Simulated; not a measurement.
# Rh2O6La2, PBE +U: a self-consistent calculation at fixed positions

Program: an electronic-structure code (development build), plane waves with its own PAW datasets. The cell is a known structure type with other elements put in, at an estimated volume. It was generated, and needn't be a real material.

## Input

Lengths are in Å, energies in eV and positions fractional. Keys for the starting density, mixing and convergence are left out.

```yaml
crystal:
  lattice:
    - [0.0, 4.05160447, 4.05160447]
    - [4.05160447, 0.0, 4.05160447]
    - [4.05160447, 4.05160447, 0.0]
  atoms:
    - { symbol: Rh, position: [0.0, 0.0, 0.0], spin: 4.0 }
    - { symbol: Rh, position: [0.5, 0.5, 0.5], spin: 4.0 }
    - { symbol: O, position: [0.75, 0.25, 0.25] }
    - { symbol: O, position: [0.25, 0.75, 0.75] }
    - { symbol: O, position: [0.25, 0.75, 0.25] }
    - { symbol: O, position: [0.75, 0.25, 0.75] }
    - { symbol: O, position: [0.25, 0.25, 0.75] }
    - { symbol: O, position: [0.75, 0.75, 0.25] }
    - { symbol: La, position: [0.25, 0.25, 0.25] }
    - { symbol: La, position: [0.75, 0.75, 0.75] }
kpoints:
  mp_grid: { grid: [4, 4, 4], shift: [0.0, 0.0, 0.0] }
magnetization:
  spin_polarized: true
scf:
  occupations: { method: gaussian, width: 0.0114 }
hamiltonian:
  pseudopotentials: { kind: paw }
  xc: pbe
  hubbard:
    projectors: all-electron-ortho-atomic
    sites: [{ species: Rh, l: d, u_eff: 3.07 }]
basis:
  ecutwfc: 420
```

## Result

- Free energy: -28710.8832 eV per cell, -2871.0883 eV per atom (its zero depends on the PAW datasets)
- Energy extrapolated to zero smearing: -28710.8832 eV per cell
- Valence electrons: 92
- k-points at the start of the run: 8
- Spin: collinear, with every site's spin moment under 0.01 μB

Electrons near each atom are the smooth valence density's integral over a sphere (radii in Å: Rh 1.40, O 0.95, La 1.40). The spheres may overlap, only waves up to 11 Å⁻¹ are summed, and the values aren't ionic charges.

| Atom | Electrons |
|---|---|
| Rh 1 | 16.71 |
| Rh 2 | 16.71 |
| O 3 | 5.66 |
| O 4 | 5.66 |
| O 5 | 5.66 |
| O 6 | 5.66 |
| O 7 | 5.66 |
| O 8 | 5.66 |
| La 9 | 8.01 |
| La 10 | 8.01 |

Long-wave Fourier components of the smooth valence density, as the integral over the cell of the density times exp(-iG·r), in electrons:

| h k l | d, Å | Re | Im |
|---|---|---|---|
| 0 1 1 | 4.052 | 24.1 | 0.00 |
| 1 0 1 | 4.052 | 24.1 | 0.00 |
| 1 1 0 | 4.052 | 24.1 | 0.00 |
| 0 1 -1 | 2.865 | 18.9 | 0.00 |
| 1 0 -1 | 2.865 | 18.9 | 0.00 |
| 1 1 2 | 2.865 | 18.9 | 0.00 |
| 1 2 1 | 2.865 | 18.9 | 0.00 |
| 1 -1 0 | 2.865 | 18.9 | 0.00 |
| 2 1 1 | 2.865 | 18.9 | 0.00 |
| 0 0 2 | 2.339 | -10.0 | 0.00 |
| 0 2 0 | 2.339 | -10.0 | 0.00 |
| 2 0 0 | 2.339 | -10.0 | 0.00 |
| 2 2 2 | 2.339 | -10.0 | 0.00 |
| 0 2 2 | 2.026 | 34.8 | 0.00 |

This state isn't known to be the ground state.
